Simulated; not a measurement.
# ClBi2O4Lu, PBE: a self-consistent calculation at fixed positions

Program: an electronic-structure code (development build), plane waves with its own PAW datasets. The cell is a known structure type with other elements put in, then strained and with its atoms displaced. It was generated, and needn't be a real material.

## Input

Lengths are in Å, energies in eV and positions fractional. Keys for the starting density, mixing and convergence are left out.

```yaml
crystal:
  lattice:
    - [3.898544, 0.021083, 0.030779]
    - [0.021083, 3.854814, -0.044718]
    - [0.071223, -0.103477, 8.971131]
  atoms:
    - { symbol: Cl, position: [0.980398, 0.999689, 0.508275] }
    - { symbol: Bi, position: [0.494167, 0.496842, 0.717203] }
    - { symbol: Bi, position: [0.488789, 0.524234, 0.278524] }
    - { symbol: O, position: [0.507364, 0.033956, 0.849637] }
    - { symbol: O, position: [0.995625, 0.514846, 0.843962] }
    - { symbol: O, position: [0.493272, 0.979459, 0.139652] }
    - { symbol: O, position: [0.009634, 0.515861, 0.153141] }
    - { symbol: Lu, position: [0.030209, 0.028479, 0.018223] }
kpoints:
  mp_grid: { grid: [5, 5, 2], shift: [0.5, 0.0, 0.0] }
magnetization:
  spin_polarized: false
scf:
  occupations: { method: fermi_dirac }
  lower_state_search: "off"
hamiltonian:
  pseudopotentials: { kind: paw }
  xc: pbe
basis:
  ecutwfc: 420
```

## Result

- Free energy: -42880.1901 eV per cell, -5360.0238 eV per atom (its zero depends on the PAW datasets)
- Energy extrapolated to zero smearing: -42880.1896 eV per cell
- Valence electrons: 86
- k-points at the start of the run: 26
- Spin: not polarised

Electrons near each atom are the smooth valence density's integral over a sphere (radii in Å: Cl 1.28, Bi 1.40, O 0.95, Lu 1.40). The spheres may overlap, only waves up to 11 Å⁻¹ are summed, and the values aren't ionic charges.

| Atom | Electrons |
|---|---|
| Cl 1 | 6.18 |
| Bi 2 | 12.72 |
| Bi 3 | 12.70 |
| O 4 | 5.66 |
| O 5 | 5.65 |
| O 6 | 5.73 |
| O 7 | 5.72 |
| Lu 8 | 22.99 |

Long-wave Fourier components of the smooth valence density, as its integral over the cell times exp(-iG·r), in electrons:

| h k l | d, Å | Re | Im |
|---|---|---|---|
| 0 0 1 | 8.969 | 25.5 | -2.01 |
| 0 0 2 | 4.484 | -1.24 | -5.92 |
| 1 0 0 | 3.898 | 4.36 | -4.28 |
| 0 1 0 | 3.854 | 4.41 | -1.61 |
| 1 0 1 | 3.596 | 15.8 | -6.01 |
| 0 1 -1 | 3.571 | 15.6 | -1.36 |
| 1 0 -1 | 3.554 | 18.6 | -1.95 |
| 0 1 1 | 3.511 | 20.4 | -5.04 |
| 0 0 3 | 2.990 | 4.20 | -5.97 |
| 1 0 2 | 2.966 | 31.7 | -5.57 |
| 0 1 -2 | 2.957 | 34.6 | -0.15 |
| 1 0 -2 | 2.919 | 33.9 | 1.68 |
| 0 1 2 | 2.890 | 34.7 | -7.77 |
| 1 1 0 | 2.756 | 15.7 | -4.37 |

This state isn't known to be the ground state.
